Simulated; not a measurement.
# AgCd2Ce, a composed functional: a self-consistent calculation at fixed positions

Program: an electronic-structure code (development build), plane waves with its own PAW datasets. The cell is strained, with displaced atoms. It was generated, and needn't be a real material.

## Input

Lengths are in Å, energies in eV and positions fractional. Keys for the starting density, mixing and convergence are left out.

```yaml
crystal:
  lattice:
    - [0.050326, 3.284002, 3.275939]
    - [3.26566, 0.091366, 3.234898]
    - [3.473917, 3.451219, -0.116891]
  atoms:
    - { symbol: Ag, position: [0.006854, 0.940931, 0.031049] }
    - { symbol: Cd, position: [0.264224, 0.22361, 0.318277] }
    - { symbol: Cd, position: [0.755667, 0.739465, 0.790064] }
    - { symbol: Ce, position: [0.467504, 0.481084, 0.594165] }
kpoints:
  mp_grid: { grid: [5, 5, 5], shift: [0.0, 0.0, 0.0] }
magnetization:
  spin_polarized: false
scf:
  occupations: { method: tetrahedron }
  lower_state_search: "off"
hamiltonian:
  pseudopotentials: { kind: paw }
  xc: { exchange: { b88: 0.57, pbe: 0.43 }, correlation: lyp }
basis:
  ecutwfc: 420
```

## Result

- Free energy: -30703.4149 eV per cell, -7675.8537 eV per atom (its zero depends on the PAW datasets)
- Valence electrons: 71
- k-points at the start of the run: 63
- Spin: not polarised

Electrons near each atom are the smooth valence density's integral over a sphere (radii in Å: Ag 1.40, Cd 1.40, Ce 1.40). The spheres may overlap, only waves up to 11 Å⁻¹ are summed, and the values aren't ionic charges.

| Atom | Electrons |
|---|---|
| Ag 1 | 18.33 |
| Cd 2 | 19.15 |
| Cd 3 | 19.19 |
| Ce 4 | 9.70 |

Long-wave Fourier components of the smooth valence density, as its integral over the cell times exp(-iG·r), in electrons:

| h k l | d, Å | Re | Im |
|---|---|---|---|
| 0 0 1 | 4.030 | 6.37 | 1.88 |
| 1 1 1 | 3.846 | 10.2 | 3.12 |
| 1 0 0 | 3.770 | 7.49 | -1.88 |
| 0 1 0 | 3.709 | 8.77 | 4.68 |
| 0 1 1 | 3.334 | -9.89 | 6.29 |
| 1 0 1 | 3.314 | -8.11 | 5.95 |
| 1 1 0 | 3.311 | -10.8 | 4.53 |
| 1 1 2 | 2.446 | 30.8 | -16.1 |
| 1 0 -1 | 2.405 | 33.8 | 9.75 |
| 0 1 -1 | 2.366 | 30.4 | 16.9 |
| 2 1 1 | 2.319 | 32.8 | -6.66 |
| 1 2 1 | 2.297 | 32.2 | 0.76 |
| 1 -1 0 | 2.265 | 32.0 | -7.47 |
| 0 1 2 | 2.083 | 9.97 | 0.12 |

This state isn't known to be the ground state.
